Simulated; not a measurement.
# Ni5Nd, r2SCAN: a self-consistent calculation at fixed positions

Program: an electronic-structure code (development build), plane waves with its own PAW datasets. The cell matches entry 1538619 of the Crystallography Open Database, at 1.003 times its volume per atom.

## Input

Lengths are in Å, energies in eV and positions fractional. Keys for the starting density, mixing and convergence are left out.

```yaml
crystal:
  lattice:
    - [4.964511, 0.0, 0.0]
    - [-2.482255, 4.299397, 0.0]
    - [0.0, 0.0, 4.033665]
  atoms:
    - { symbol: Ni, position: [0.3333, 0.6667, 0.0] }
    - { symbol: Ni, position: [0.6666, 0.3333, 0.0] }
    - { symbol: Ni, position: [0.5, 0.0, 0.5] }
    - { symbol: Ni, position: [0.5, 0.5, 0.5] }
    - { symbol: Ni, position: [0.0, 0.5, 0.5] }
    - { symbol: Nd, position: [0.0, 0.0, 0.0] }
kpoints:
  mp_grid: { grid: [4, 4, 5], shift: [0.0, 0.0, 0.5] }
magnetization:
  spin_polarized: false
scf:
  occupations: { method: fermi_dirac, width: 0.0568 }
  lower_state_search: standard
hamiltonian:
  pseudopotentials: { kind: paw }
  xc: r2scan
basis:
  ecutwfc: 500
```

## Result

- Free energy: -36570.0952 eV per cell, -6095.0159 eV per atom (its zero depends on the PAW datasets)
- Energy extrapolated to zero smearing: -36569.9637 eV per cell
- Valence electrons: 104
- k-points at the start of the run: 42 (the crystal's symmetry wasn't imposed)
- Spin: not polarised

Electrons near each atom are the smooth valence density's integral over a sphere (radii in Å: Ni 1.38, Nd 1.40). The spheres may overlap, only waves up to 11 Å⁻¹ are summed, and the values aren't ionic charges.

| Atom | Electrons |
|---|---|
| Ni 1 | 17.83 |
| Ni 2 | 17.83 |
| Ni 3 | 17.89 |
| Ni 4 | 17.89 |
| Ni 5 | 17.89 |
| Nd 6 | 11.51 |

Long-wave Fourier components of the smooth valence density, as its integral over the cell times exp(-iG·r), in electrons:

| h k l | d, Å | Re | Im |
|---|---|---|---|
| 0 1 0 | 4.299 | -21.9 | 0.00 |
| 1 0 0 | 4.299 | -21.9 | 0.00 |
| 1 -1 0 | 4.299 | -21.9 | 0.00 |
| 0 0 1 | 4.034 | -6.40 | 0.00 |
| 0 1 1 | 2.942 | 6.35 | 0.00 |
| 0 1 -1 | 2.942 | 6.35 | 0.00 |
| 1 0 1 | 2.942 | 6.34 | 0.00 |
| 1 0 -1 | 2.942 | 6.34 | 0.00 |
| 1 -1 1 | 2.942 | 6.34 | 0.00 |
| 1 -1 -1 | 2.942 | 6.34 | 0.00 |
| 1 1 0 | 2.482 | 17.1 | 0.01 |
| 1 -2 0 | 2.482 | 17.1 | 0.01 |
| 2 -1 0 | 2.482 | 17.1 | 0.02 |
| 0 2 0 | 2.150 | 25.8 | 0.00 |

This state isn't known to be the ground state.
